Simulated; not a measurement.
# Li2Pt2Ga3Si, a composed functional: a self-consistent calculation at fixed positions

Program: an electronic-structure code (development build), plane waves with its own PAW datasets. The cell is a crystal's, with a point defect. It was generated, and needn't be a real material.

## Input

Lengths are in Å, energies in eV and positions fractional. Keys for the starting density, mixing and convergence are left out.

```yaml
crystal:
  lattice:
    - [-3.09405, 0.009965, 3.051051]
    - [3.116055, 0.001382, 3.073056]
    - [-0.008583, 6.109732, 0.011347]
  atoms:
    - { symbol: Li, position: [0.049555, 0.066238, 0.968313] }
    - { symbol: Li, position: [0.515892, 0.520532, 0.470671] }
    - { symbol: Pt, position: [0.048246, 0.034338, 0.493053] }
    - { symbol: Pt, position: [0.475488, 0.522955, 0.937811] }
    - { symbol: Ga, position: [0.970318, 0.544103, 0.22688] }
    - { symbol: Ga, position: [0.458503, 0.962512, 0.697344] }
    - { symbol: Si, position: [0.975461, 0.488508, 0.726437] }
    - { symbol: Ga, position: [0.564951, 0.037681, 0.241942] }
kpoints:
  mp_grid: { grid: [3, 3, 2], shift: [0, 0, 0] }
magnetization:
  spin_polarized: false
scf:
  occupations: { method: fermi_dirac }
hamiltonian:
  pseudopotentials: { kind: paw }
  xc: { exchange: pbesol, correlation: pbesol, exx: { coeff: 0.41 } }
basis:
  ecutwfc: 420
```

## Result

The hybrid ran on the mesh above. Its free energy and density were then corrected to a 4×4×3 mesh, by adding the change that a PBEsol run showed between the two meshes.

- Free energy: -37222.0876 eV per cell, -4652.7609 eV per atom (its zero depends on the PAW datasets)
- Valence electrons: 85
- k-points at the start of the run: 10
- Spin: not polarised

Electrons near each atom are the smooth valence density's integral over a sphere (radii in Å: Li 1.40, Pt 1.40, Ga 1.40, Si 1.40). The spheres may overlap, only waves up to 11 Å⁻¹ are summed, and the values aren't ionic charges.

| Atom | Electrons |
|---|---|
| Li 1 | 3.04 |
| Li 2 | 3.10 |
| Pt 3 | 17.34 |
| Pt 4 | 17.16 |
| Ga 5 | 11.99 |
| Ga 6 | 12.49 |
| Si 7 | 3.40 |
| Ga 8 | 12.03 |

Long-wave Fourier components of the smooth valence density, as its integral over the cell times exp(-iG·r), in electrons:

| h k l | d, Å | Re | Im |
|---|---|---|---|
| 0 0 1 | 6.110 | -3.11 | -3.92 |
| 0 1 0 | 4.376 | 7.98 | 1.12 |
| 1 0 0 | 4.345 | -8.10 | -3.09 |
| 0 1 1 | 3.559 | -25.9 | 5.65 |
| 0 1 -1 | 3.557 | -21.3 | -0.02 |
| 1 0 1 | 3.549 | -7.02 | -10.1 |
| 1 0 -1 | 3.533 | -24.2 | 14.9 |
| 1 -1 0 | 3.105 | -1.99 | -0.31 |
| 1 1 0 | 3.062 | -1.65 | -5.44 |
| 0 0 2 | 3.055 | -3.78 | 0.67 |
| 1 -1 1 | 2.771 | -3.10 | 13.9 |
| 1 -1 -1 | 2.765 | 3.50 | -7.17 |
| 1 1 1 | 2.741 | 11.1 | 16.9 |
| 1 1 -1 | 2.733 | -8.82 | -4.91 |

This state isn't known to be the ground state.
